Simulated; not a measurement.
# Fe2Tl2O2, PBE with spin-orbit coupling: a self-consistent calculation at fixed positions

Program: an electronic-structure code (development build), plane waves with its own PAW datasets. The cell is a known structure type with other elements put in, then strained and with its atoms displaced. It was generated, and needn't be a real material.

## Input

Lengths are in Å, energies in eV and positions fractional. Keys for the starting density, mixing and convergence are left out.

```yaml
crystal:
  lattice:
    - [3.772225, 0.022565, 0.022088]
    - [0.046033, 7.656659, -0.043948]
    - [0.019437, -0.018958, 3.359754]
  atoms:
    - { symbol: Fe, position: [0.994812, 0.082801, 0.470747], spin: 4, spin_axis: [0.00579, -0.00564, 0.99997] }
    - { symbol: Fe, position: [0.511139, 0.899524, 0.991908], spin: -4, spin_axis: [0.00579, -0.00564, 0.99997] }
    - { symbol: Tl, position: [0.018076, 0.303646, 0.980951] }
    - { symbol: Tl, position: [0.517451, 0.694313, 0.502419] }
    - { symbol: O, position: [0.011097, 0.918812, 0.064875] }
    - { symbol: O, position: [0.493011, 0.08703, 0.532302] }
kpoints:
  mp_grid: { grid: [5, 3, 5], shift: [0.0, 0.5, 0.5] }
magnetization:
  noncollinear: true
  spin_orbit: true
scf:
  occupations: { method: fermi_dirac }
hamiltonian:
  pseudopotentials: { kind: paw_fr }
  xc: pbe
basis:
  ecutwfc: 420
```

## Result

- Free energy: -33051.2653 eV per cell, -5508.5442 eV per atom (its zero depends on the PAW datasets)
- Energy extrapolated to zero smearing: -33051.1925 eV per cell
- Valence electrons: 70
- k-points at the start of the run: 75
- Spin: spinor wavefunctions
- Total spin moment of the cell: about (0.0, 3.4, 4.6) μB

Electrons near each atom are the smooth valence density's integral over a sphere (radii in Å: Fe 1.40, Tl 1.40, O 0.95). The spheres may overlap, only waves up to 11 Å⁻¹ are summed, and the values aren't ionic charges. The spin moments are the program's own, under a smooth weight round each atom that overlaps its neighbours', so an atom can show some of a neighbour's spin and they needn't add up to the total.

| Atom | Electrons | Spin moment (x, y, z), μB |
|---|---|---|
| Fe 1 | 16.66 | 0.00, 1.50, 2.07 |
| Fe 2 | 16.48 | 0.00, 1.42, 1.94 |
| Tl 3 | 11.47 | 0.00, 0.03, 0.04 |
| Tl 4 | 11.55 | 0.00, 0.04, 0.06 |
| O 5 | 5.75 | 0.00, 0.37, 0.52 |
| O 6 | 5.69 | 0.00, 0.35, 0.47 |

Long-wave Fourier components of the smooth valence density, as its integral over the cell times exp(-iG·r), in electrons:

| h k l | d, Å | Re | Im |
|---|---|---|---|
| 0 1 0 | 7.656 | 27.2 | 1.18 |
| 0 2 0 | 3.828 | 1.81 | 0.81 |
| 1 0 0 | 3.772 | -0.01 | 0.71 |
| 1 1 0 | 3.400 | -0.99 | -22.6 |
| 1 -1 0 | 3.367 | 2.78 | 23.5 |
| 0 0 1 | 3.359 | -0.12 | -1.47 |
| 0 1 -1 | 3.089 | -1.21 | 6.09 |
| 0 1 1 | 3.063 | 0.01 | 1.22 |
| 1 2 0 | 2.703 | 2.89 | -4.40 |
| 1 -2 0 | 2.671 | 1.81 | 4.80 |
| 0 3 0 | 2.552 | 6.17 | -0.35 |
| 0 2 -1 | 2.539 | -1.44 | 33.7 |
| 1 0 1 | 2.523 | -1.83 | -5.11 |
| 0 2 1 | 2.511 | -2.41 | 29.8 |

This state isn't known to be the ground state.
